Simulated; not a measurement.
# Pd4As4S4, a composed functional: a self-consistent calculation at fixed positions

Program: an electronic-structure code (development build), plane waves with its own PAW datasets. The cell is a slab in vacuum. It was generated, and needn't be a real material.

## Input

Lengths are in Å, energies in eV and positions fractional. Keys for the starting density, mixing and convergence are left out.

```yaml
crystal:
  lattice:
    - [5.979406, 0.0, 0.0]
    - [0.006034, 8.45898, 0.0]
    - [0.0, 0.0, 20.25586086]
  atoms:
    - { symbol: Pd, position: [0.993197, 0.552738, 0.57520267] }
    - { symbol: Pd, position: [0.51602, 0.288427, 0.46934441] }
    - { symbol: Pd, position: [0.004314, 0.053933, 0.58036837] }
    - { symbol: Pd, position: [0.505951, 0.797466, 0.47564904] }
    - { symbol: As, position: [0.641285, 0.561344, 0.41963164] }
    - { symbol: As, position: [0.112465, 0.815119, 0.42318973] }
    - { symbol: As, position: [0.371922, 0.674013, 0.5780905] }
    - { symbol: As, position: [0.879413, 0.190981, 0.4754216] }
    - { symbol: S, position: [0.382371, 0.048566, 0.53530207] }
    - { symbol: S, position: [0.900251, 0.805683, 0.516549] }
    - { symbol: S, position: [0.610265, 0.434114, 0.57715201] }
    - { symbol: S, position: [0.104674, 0.421781, 0.47299325] }
kpoints:
  mp_grid: { grid: [3, 2, 1], shift: [0.5, 0.5, 0.0] }
magnetization:
  spin_polarized: false
scf:
  occupations: { method: fermi_dirac }
  lower_state_search: "off"
hamiltonian:
  pseudopotentials: { kind: paw }
  xc: { exchange: r2scan, correlation: pbe }
efield:
  axis: 3
  dipole_correction: true
basis:
  ecutwfc: 500
```

## Result

- Free energy: -51016.0752 eV per cell, -4251.3396 eV per atom (its zero depends on the PAW datasets)
- Energy extrapolated to zero smearing: -51015.9601 eV per cell
- Valence electrons: 156
- k-points at the start of the run: 3
- Spin: not polarised

Electrons near each atom are the smooth valence density's integral over a sphere (radii in Å: Pd 1.40, As 1.40, S 1.32). The spheres may overlap, only waves up to 11 Å⁻¹ are summed, and the values aren't ionic charges.

| Atom | Electrons |
|---|---|
| Pd 1 | 17.22 |
| Pd 2 | 17.24 |
| Pd 3 | 17.10 |
| Pd 4 | 17.33 |
| As 5 | 13.73 |
| As 6 | 13.81 |
| As 7 | 13.86 |
| As 8 | 13.97 |
| S 9 | 5.21 |
| S 10 | 5.35 |
| S 11 | 5.19 |
| S 12 | 5.23 |

Long-wave Fourier components of the smooth valence density, as the integral over the cell of the density times exp(-iG·r), in electrons:

| h k l | d, Å | Re | Im |
|---|---|---|---|
| 0 0 1 | 20.256 | -143 | 4.89 |
| 0 0 2 | 10.128 | 108 | -6.82 |
| 0 1 0 | 8.459 | -10.7 | 15.8 |
| 0 1 1 | 7.806 | 9.17 | -12.6 |
| 0 1 -1 | 7.806 | 7.96 | -13.0 |
| 0 0 3 | 6.752 | -61.7 | 4.05 |
| 0 1 2 | 6.492 | -3.33 | 4.48 |
| 0 1 -2 | 6.492 | -2.67 | 4.89 |
| 1 0 0 | 5.979 | 2.56 | 3.34 |
| 1 0 1 | 5.735 | 5.00 | 7.14 |
| 1 0 -1 | 5.735 | -6.30 | -14.5 |
| 0 1 3 | 5.277 | -5.42 | 5.85 |
| 0 1 -3 | 5.277 | -2.79 | 5.77 |
| 1 0 2 | 5.149 | -14.4 | -14.6 |

This state isn't known to be the ground state.
